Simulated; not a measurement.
# Fe2As4P, PBE: a self-consistent calculation at fixed positions

Program: an electronic-structure code (development build), plane waves with its own PAW datasets. The cell is a crystal's, with a point defect. It was generated, and needn't be a real material.

## Input

Lengths are in Å, energies in eV and positions fractional. Keys for the starting density, mixing and convergence are left out.

```yaml
crystal:
  lattice:
    - [5.61489, -0.105864, 0.035259]
    - [-0.119535, 6.237168, -0.138489]
    - [0.01917, -0.066683, 2.988195]
  atoms:
    - { symbol: Fe, position: [0.01152, 0.997799, 0.984313] }
    - { symbol: Fe, position: [0.504551, 0.496309, 0.512898] }
    - { symbol: As, position: [0.170687, 0.364088, 0.980492] }
    - { symbol: As, position: [0.818369, 0.628426, 0.991228] }
    - { symbol: As, position: [0.686231, 0.138836, 0.490765] }
    - { symbol: As, position: [0.333436, 0.863274, 0.485851] }
    - { symbol: P, position: [0.617358, 0.914312, 0.000374] }
kpoints:
  mp_grid: { grid: [3, 3, 6], shift: [0.5, 0.5, 0.5] }
magnetization:
  spin_polarized: false
scf:
  occupations: { method: fermi_dirac }
  lower_state_search: "off"
hamiltonian:
  pseudopotentials: { kind: paw }
  xc: pbe
basis:
  ecutwfc: 420
```

## Result

- Free energy: -29136.5250 eV per cell, -4162.3607 eV per atom (its zero depends on the PAW datasets)
- Energy extrapolated to zero smearing: -29136.4247 eV per cell
- Valence electrons: 97
- k-points at the start of the run: 27
- Spin: not polarised

Electrons near each atom are the smooth valence density's integral over a sphere (radii in Å: Fe 1.40, As 1.40, P 1.39). The spheres may overlap, only waves up to 11 Å⁻¹ are summed, and the values aren't ionic charges.

| Atom | Electrons |
|---|---|
| Fe 1 | 16.07 |
| Fe 2 | 15.90 |
| As 3 | 14.05 |
| As 4 | 14.43 |
| As 5 | 14.89 |
| As 6 | 14.60 |
| P 7 | 6.26 |

Long-wave Fourier components of the smooth valence density, as its integral over the cell times exp(-iG·r), in electrons:

| h k l | d, Å | Re | Im |
|---|---|---|---|
| 0 1 0 | 6.229 | 2.62 | 1.32 |
| 1 0 0 | 5.612 | -2.71 | 2.95 |
| 1 -1 0 | 4.250 | 11.2 | 2.38 |
| 1 1 0 | 4.093 | 10.2 | -2.23 |
| 0 2 0 | 3.115 | 19.2 | 2.45 |
| 0 0 1 | 2.986 | 1.74 | 2.36 |
| 2 0 0 | 2.806 | -0.81 | -3.15 |
| 1 -2 0 | 2.768 | -32.7 | 2.20 |
| 0 1 -1 | 2.740 | -2.64 | 2.87 |
| 1 2 0 | 2.681 | 32.0 | -1.14 |
| 1 0 1 | 2.648 | 36.9 | 1.20 |
| 0 1 1 | 2.647 | -1.22 | -0.86 |
| 1 0 -1 | 2.623 | 35.9 | -1.93 |
| 2 -1 0 | 2.595 | 21.3 | -1.60 |

This state isn't known to be the ground state.
